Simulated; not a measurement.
# Bi2Br4Cu2S2, r2SCAN: a self-consistent calculation at fixed positions

Program: an electronic-structure code (development build), plane waves with its own PAW datasets. The cell is a known structure type with other elements put in, then strained and with its atoms displaced. It was generated, and needn't be a real material.

## Input

Lengths are in Å, energies in eV and positions fractional. Keys for the starting density, mixing and convergence are left out.

```yaml
crystal:
  lattice:
    - [4.121672, 0.007142, -0.036486]
    - [2.049332, -6.597924, 0.031649]
    - [0.07903, 0.067092, -8.871118]
  atoms:
    - { symbol: Bi, position: [0.294361, 0.397717, 0.753618] }
    - { symbol: Bi, position: [0.676193, 0.587697, 0.240978] }
    - { symbol: Br, position: [0.294732, 0.28047, 0.410327] }
    - { symbol: Br, position: [0.663381, 0.713683, 0.925555] }
    - { symbol: Br, position: [0.562223, 0.716903, 0.583001] }
    - { symbol: Br, position: [0.383594, 0.288179, 0.019678] }
    - { symbol: Cu, position: [0.057086, 0.989472, 0.523991] }
    - { symbol: Cu, position: [0.959777, 0.993643, 0.997269] }
    - { symbol: S, position: [0.954347, 0.093861, 0.724328] }
    - { symbol: S, position: [0.967304, 0.896681, 0.236739] }
kpoints:
  mp_grid: { grid: [5, 3, 2], shift: [0.0, 0.5, 0.0] }
magnetization:
  spin_polarized: false
scf:
  occupations: { method: fermi_dirac }
  lower_state_search: "off"
hamiltonian:
  pseudopotentials: { kind: paw }
  xc: r2scan
basis:
  ecutwfc: 500
```

## Result

- Free energy: -51070.7511 eV per cell, -5107.0751 eV per atom (its zero depends on the PAW datasets)
- Energy extrapolated to zero smearing: -51070.7456 eV per cell
- Valence electrons: 108
- k-points at the start of the run: 16
- Spin: not polarised

Electrons near each atom are the smooth valence density's integral over a sphere (radii in Å: Bi 1.40, Br 1.40, Cu 1.40, S 1.32). The spheres may overlap, only waves up to 11 Å⁻¹ are summed, and the values aren't ionic charges.

| Atom | Electrons |
|---|---|
| Bi 1 | 12.65 |
| Bi 2 | 12.49 |
| Br 3 | 6.09 |
| Br 4 | 6.12 |
| Br 5 | 6.14 |
| Br 6 | 6.23 |
| Cu 7 | 18.87 |
| Cu 8 | 18.39 |
| S 9 | 5.66 |
| S 10 | 5.25 |

Long-wave Fourier components of the smooth valence density, as its integral over the cell times exp(-iG·r), in electrons:

| h k l | d, Å | Re | Im |
|---|---|---|---|
| 0 0 1 | 8.869 | 1.88 | 4.90 |
| 0 1 0 | 6.601 | 17.9 | 1.17 |
| 0 1 -1 | 5.334 | -11.3 | -3.29 |
| 0 1 1 | 5.258 | 8.61 | 3.05 |
| 0 0 2 | 4.435 | 14.9 | -4.30 |
| 1 0 0 | 3.938 | 20.5 | -2.11 |
| 1 1 0 | 3.930 | 23.0 | -0.30 |
| 0 1 -2 | 3.707 | 34.9 | 6.52 |
| 0 1 2 | 3.656 | 42.0 | -4.41 |
| 1 0 1 | 3.628 | 12.7 | 14.0 |
| 1 1 1 | 3.610 | -10.2 | 13.2 |
| 1 1 -1 | 3.577 | 8.22 | 10.2 |
| 1 0 -1 | 3.571 | -13.5 | 9.41 |
| 0 2 0 | 3.300 | 26.2 | 3.86 |

This state isn't known to be the ground state.
